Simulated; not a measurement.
# Zn2Fe4O8, PBE: a self-consistent calculation at fixed positions

Program: an electronic-structure code (development build), plane waves with its own PAW datasets. The cell is a slab in vacuum. It was generated, and needn't be a real material.

## Input

Lengths are in Å, energies in eV and positions fractional. Keys for the starting density, mixing and convergence are left out.

```yaml
crystal:
  lattice:
    - [5.846345, 0.0, 0.0]
    - [-0.082564, -6.03577, 0.0]
    - [0.0, 0.0, 13.452519]
  atoms:
    - { symbol: Zn, position: [0.605598, 0.646504, 0.288047] }
    - { symbol: Zn, position: [0.099324, 0.664439, 0.129301] }
    - { symbol: Fe, position: [0.835777, 0.157098, 0.200645] }
    - { symbol: Fe, position: [0.572041, 0.923169, 0.04107] }
    - { symbol: Fe, position: [0.576529, 0.411547, 0.040812] }
    - { symbol: Fe, position: [0.330769, 0.174194, 0.202003] }
    - { symbol: O, position: [0.350899, 0.175806, 0.054799] }
    - { symbol: O, position: [0.072191, 0.923832, 0.196742] }
    - { symbol: O, position: [0.578403, 0.935492, 0.203271] }
    - { symbol: O, position: [0.344574, 0.675606, 0.041661] }
    - { symbol: O, position: [0.560868, 0.391828, 0.190975] }
    - { symbol: O, position: [0.812491, 0.674139, 0.045064] }
    - { symbol: O, position: [0.802119, 0.187324, 0.049997] }
    - { symbol: O, position: [0.080652, 0.369826, 0.199985] }
kpoints:
  mp_grid: { grid: [3, 3, 1], shift: [0.0, 0.5, 0.0] }
magnetization:
  spin_polarized: false
scf:
  occupations: { method: fermi_dirac }
  lower_state_search: "off"
hamiltonian:
  pseudopotentials: { kind: paw }
  xc: pbe
basis:
  ecutwfc: 420
```

## Result

- Free energy: -29087.5523 eV per cell, -2077.6823 eV per atom (its zero depends on the PAW datasets)
- Energy extrapolated to zero smearing: -29087.1170 eV per cell
- Valence electrons: 136
- k-points at the start of the run: 5
- Spin: not polarised

Electrons near each atom are the smooth valence density's integral over a sphere (radii in Å: Zn 1.40, Fe 1.40, O 0.95). The spheres may overlap, only waves up to 11 Å⁻¹ are summed, and the values aren't ionic charges.

| Atom | Electrons |
|---|---|
| Zn 1 | 11.02 |
| Zn 2 | 12.06 |
| Fe 3 | 15.89 |
| Fe 4 | 15.61 |
| Fe 5 | 15.92 |
| Fe 6 | 16.14 |
| O 7 | 5.53 |
| O 8 | 5.60 |
| O 9 | 5.56 |
| O 10 | 5.58 |
| O 11 | 5.62 |
| O 12 | 5.51 |
| O 13 | 5.51 |
| O 14 | 5.61 |

Long-wave Fourier components of the smooth valence density, as the integral over the cell of the density times exp(-iG·r), in electrons:

| h k l | d, Å | Re | Im |
|---|---|---|---|
| 0 0 1 | 13.453 | 75.4 | -87.1 |
| 0 0 2 | 6.726 | -7.95 | -64.0 |
| 0 1 0 | 6.036 | 4.62 | -10.9 |
| 1 0 0 | 5.846 | -27.3 | 13.7 |
| 0 1 1 | 5.507 | -9.45 | -10.7 |
| 0 1 -1 | 5.507 | 14.4 | 0.78 |
| 1 0 1 | 5.362 | -13.9 | 16.4 |
| 1 0 -1 | 5.362 | -23.3 | -1.19 |
| 0 1 2 | 4.492 | -19.2 | 6.36 |
| 0 1 -2 | 4.492 | 4.16 | 19.8 |
| 0 0 3 | 4.484 | -7.62 | -6.23 |
| 1 0 2 | 4.412 | -18.3 | 8.62 |
| 1 0 -2 | 4.412 | -14.1 | 5.41 |
| 1 -1 0 | 4.228 | 1.42 | -1.45 |

This state isn't known to be the ground state. Spin polarisation was switched off, and a magnetic state may lie much lower.
